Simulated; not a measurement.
# Ir, PBE: a self-consistent calculation at fixed positions

Program: an electronic-structure code (development build), plane waves with its own PAW datasets. The system is an isolated atom, molecule or cluster in a periodic box.

## Input

Lengths are in Å, energies in eV and positions fractional. Keys for the starting density, mixing and convergence are left out.

```yaml
crystal:
  lattice:
    - [5.690369, 0.0, 0.0]
    - [0.0, 6.489141, 0.0]
    - [0.0, 0.0, 8.12591]
  atoms:
    - { symbol: Ir, position: [0.512015, 0.018483, 0.702595] }
kpoints:
  mp_grid: { grid: [1, 1, 1], shift: [0.0, 0.0, 0.0] }
magnetization:
  spin_polarized: false
scf:
  occupations: { method: fermi_dirac }
  lower_state_search: "off"
hamiltonian:
  pseudopotentials: { kind: paw }
  xc: pbe
basis:
  ecutwfc: 420
```

## Result

- Free energy: -11927.3098 eV per cell, -11927.3098 eV per atom (its zero depends on the PAW datasets)
- Energy extrapolated to zero smearing: -11926.9770 eV per cell
- Valence electrons: 17
- k-points at the start of the run: 1
- Spin: not polarised

Electrons near each atom are the smooth valence density's integral over a sphere (radii in Å: Ir 1.40). The spheres may overlap, only waves up to 11 Å⁻¹ are summed, and the values aren't ionic charges.

| Atom | Electrons |
|---|---|
| Ir 1 | 15.24 |

Long-wave Fourier components of the smooth valence density, as its integral over the cell times exp(-iG·r), in electrons:

| h k l | d, Å | Re | Im |
|---|---|---|---|
| 0 0 1 | 8.126 | -4.59 | 14.9 |
| 0 1 0 | 6.489 | 14.8 | -1.73 |
| 1 0 0 | 5.690 | -14.3 | 1.08 |
| 0 1 1 | 5.071 | -2.49 | 13.6 |
| 0 1 -1 | 5.071 | -5.55 | -12.6 |
| 1 0 1 | 4.661 | 2.93 | -13.0 |
| 1 0 -1 | 4.661 | 4.84 | 12.4 |
| 1 1 0 | 4.278 | -12.5 | 2.42 |
| 1 -1 0 | 4.278 | -12.7 | -0.52 |
| 0 0 2 | 4.063 | -10.3 | -6.99 |
| 1 1 1 | 3.786 | 1.26 | -11.8 |
| 1 1 -1 | 3.786 | 5.58 | 10.5 |
| 1 -1 1 | 3.786 | 3.94 | -11.2 |
| 1 -1 -1 | 3.786 | 3.02 | 11.5 |

This state isn't known to be the ground state.
